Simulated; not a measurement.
# O2Ho2S, PBE: a self-consistent calculation at fixed positions

Program: an electronic-structure code (development build), plane waves with its own PAW datasets. The cell is a known structure type with other elements put in, at an estimated volume. It was generated, and needn't be a real material.

## Input

Lengths are in Å, energies in eV and positions fractional. Keys for the starting density, mixing and convergence are left out.

```yaml
crystal:
  lattice:
    - [3.752717, 0.0, 0.0]
    - [-1.876358, 3.24995, 0.0]
    - [0.0, 0.0, 6.669525]
  atoms:
    - { symbol: O, position: [0.3333, 0.6667, 0.62] }
    - { symbol: O, position: [0.6667, 0.3333, 0.38] }
    - { symbol: Ho, position: [0.3333, 0.6667, 0.29] }
    - { symbol: Ho, position: [0.6667, 0.3333, 0.71] }
    - { symbol: S, position: [0.0, 0.0, 0.0] }
kpoints:
  mp_grid: { grid: [6, 6, 3], shift: [0.0, 0.0, 0.0] }
magnetization:
  spin_polarized: false
scf:
  occupations: { method: fermi_dirac }
  lower_state_search: "off"
hamiltonian:
  pseudopotentials: { kind: paw }
  xc: pbe
basis:
  ecutwfc: 420
```

## Result

- Free energy: -24679.7445 eV per cell, -4935.9489 eV per atom (its zero depends on the PAW datasets)
- Energy extrapolated to zero smearing: -24679.1321 eV per cell
- Valence electrons: 60
- k-points at the start of the run: 34
- Spin: not polarised

Electrons near each atom are the smooth valence density's integral over a sphere (radii in Å: O 0.95, Ho 1.40, S 1.32). The spheres may overlap, only waves up to 11 Å⁻¹ are summed, and the values aren't ionic charges.

| Atom | Electrons |
|---|---|
| O 1 | 5.72 |
| O 2 | 5.72 |
| Ho 3 | 19.08 |
| Ho 4 | 19.08 |
| S 5 | 5.35 |

Long-wave Fourier components of the smooth valence density, as its integral over the cell times exp(-iG·r), in electrons:

| h k l | d, Å | Re | Im |
|---|---|---|---|
| 0 0 1 | 6.670 | -12.5 | 0.00 |
| 0 0 2 | 3.335 | -21.6 | 0.00 |
| 1 0 0 | 3.250 | -16.0 | 0.00 |
| 0 1 0 | 3.250 | -16.0 | 0.00 |
| 1 -1 0 | 3.250 | -16.1 | 0.00 |
| 1 0 1 | 2.922 | -7.87 | 0.00 |
| 1 0 -1 | 2.922 | 26.2 | 0.00 |
| 0 1 1 | 2.922 | 26.2 | 0.00 |
| 0 1 -1 | 2.922 | -7.87 | 0.00 |
| 1 -1 1 | 2.922 | 26.2 | 0.00 |
| 1 -1 -1 | 2.922 | -7.86 | 0.00 |
| 0 1 2 | 2.328 | 7.99 | 0.00 |
| 0 1 -2 | 2.328 | 13.7 | 0.00 |
| 1 0 2 | 2.328 | 13.7 | 0.00 |

This state isn't known to be the ground state.
